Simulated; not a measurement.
# FeBr2, r2SCAN: a self-consistent calculation at fixed positions

Program: an electronic-structure code (development build), plane waves with its own PAW datasets. The cell is a known structure type with other elements put in, at an estimated volume. It was generated, and needn't be a real material.

## Input

Lengths are in Å, energies in eV and positions fractional. Keys for the starting density, mixing and convergence are left out.

```yaml
crystal:
  lattice:
    - [3.886063, 0.0, 0.0]
    - [-1.943032, 3.36543, 0.0]
    - [0.0, -2.243616, 6.1394]
  atoms:
    - { symbol: Fe, position: [0.0, 0.0, 0.0] }
    - { symbol: Br, position: [0.25, 0.5, 0.75] }
    - { symbol: Br, position: [0.75, 0.5, 0.25] }
kpoints:
  mp_grid: { grid: [5, 6, 3], shift: [0.5, 0.5, 0.0] }
magnetization:
  spin_polarized: false
scf:
  occupations: { method: cold, width: 0.0754 }
  lower_state_search: "off"
hamiltonian:
  pseudopotentials: { kind: paw }
  xc: r2scan
basis:
  ecutwfc: 500
```

## Result

- Free energy: -10071.6413 eV per cell, -3357.2138 eV per atom (its zero depends on the PAW datasets)
- Energy extrapolated to zero smearing: -10071.6413 eV per cell
- Valence electrons: 30
- k-points at the start of the run: 45
- Spin: not polarised

Electrons near each atom are the smooth valence density's integral over a sphere (radii in Å: Fe 1.40, Br 1.40). The spheres may overlap, only waves up to 11 Å⁻¹ are summed, and the values aren't ionic charges.

| Atom | Electrons |
|---|---|
| Fe 1 | 14.98 |
| Br 2 | 6.04 |
| Br 3 | 6.04 |

Long-wave Fourier components of the smooth valence density, as the integral over the cell of the density times exp(-iG·r), in electrons:

| h k l | d, Å | Re | Im |
|---|---|---|---|
| 0 0 1 | 6.139 | 14.5 | 0.00 |
| 1 0 0 | 3.311 | 11.9 | 0.00 |
| 1 -1 0 | 3.311 | 11.9 | 0.00 |
| 0 1 -1 | 3.311 | 11.9 | 0.00 |
| 1 -1 1 | 3.161 | 5.44 | 0.00 |
| 1 0 -1 | 3.161 | 5.44 | 0.00 |
| 0 1 0 | 3.161 | 5.45 | 0.00 |
| 0 0 2 | 3.070 | 5.62 | 0.00 |
| 1 0 1 | 2.717 | 15.3 | 0.00 |
| 1 -1 -1 | 2.717 | 15.3 | 0.00 |
| 0 1 -2 | 2.717 | 15.3 | 0.00 |
| 1 0 -2 | 2.485 | 10.1 | 0.00 |
| 1 -1 2 | 2.485 | 10.1 | 0.00 |
| 0 1 1 | 2.485 | 10.1 | 0.00 |

This state isn't known to be the ground state. Spin polarisation was switched off, and a magnetic state may lie much lower.
